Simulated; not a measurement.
# CdZnS2, HSE06 with spin-orbit coupling: a self-consistent calculation at fixed positions

Program: an electronic-structure code (development build), plane waves with its own PAW datasets. The cell is a known structure type with other elements put in, at an estimated volume. It was generated, and needn't be a real material.

## Input

Lengths are in Å, energies in eV and positions fractional. Keys for the starting density, mixing and convergence are left out.

```yaml
crystal:
  lattice:
    - [1.727155, 2.991518, 0.0]
    - [-1.727155, 2.991518, 0.0]
    - [0.0, 0.0, 6.453732]
  atoms:
    - { symbol: Cd, position: [0.0, 0.0, 0.0] }
    - { symbol: Zn, position: [0.0, 0.0, 0.5] }
    - { symbol: S, position: [0.3333, 0.3334, 0.245] }
    - { symbol: S, position: [0.6667, 0.6666, 0.755] }
kpoints:
  mp_grid: { grid: [4, 4, 2], shift: [0, 0, 0] }
magnetization:
  noncollinear: true
  spin_orbit: true
scf:
  occupations: { method: fermi_dirac, width: 0.0252 }
hamiltonian:
  pseudopotentials: { kind: paw_fr }
  xc: hse06
basis:
  ecutwfc: 420
```

## Result

The hybrid ran on the mesh above. Its free energy and density were then corrected to a 6×6×3 mesh, by adding the change that a PBE run showed between the two meshes.

- Free energy: -13382.2258 eV per cell, -3345.5564 eV per atom (its zero depends on the PAW datasets)
- Valence electrons: 44
- k-points at the start of the run: 14
- Spin: spinor wavefunctions, with every site's spin moment under 0.01 μB

Electrons near each atom are the smooth valence density's integral over a sphere (radii in Å: Cd 1.40, Zn 1.40, S 1.32). The spheres may overlap, only waves up to 11 Å⁻¹ are summed, and the values aren't ionic charges.

| Atom | Electrons |
|---|---|
| Cd 1 | 18.92 |
| Zn 2 | 11.05 |
| S 3 | 5.52 |
| S 4 | 5.52 |

Long-wave Fourier components of the smooth valence density, as its integral over the cell times exp(-iG·r), in electrons:

| h k l | d, Å | Re | Im |
|---|---|---|---|
| 0 0 1 | 6.454 | 7.51 | 0.00 |
| 0 0 2 | 3.227 | 16.7 | 0.00 |
| 0 1 0 | 2.991 | 19.2 | 0.00 |
| 1 0 0 | 2.991 | 19.2 | 0.00 |
| 1 1 0 | 2.991 | 19.2 | 0.00 |
| 0 1 1 | 2.714 | 0.74 | 0.00 |
| 0 1 -1 | 2.714 | 8.31 | 0.00 |
| 1 1 1 | 2.714 | 8.31 | 0.00 |
| 1 1 -1 | 2.714 | 0.73 | 0.00 |
| 1 0 1 | 2.714 | 0.73 | 0.00 |
| 1 0 -1 | 2.714 | 8.31 | 0.00 |
| 0 1 2 | 2.194 | 18.3 | 0.00 |
| 0 1 -2 | 2.194 | 18.6 | 0.00 |
| 1 0 2 | 2.194 | 18.3 | 0.00 |

This state isn't known to be the ground state.
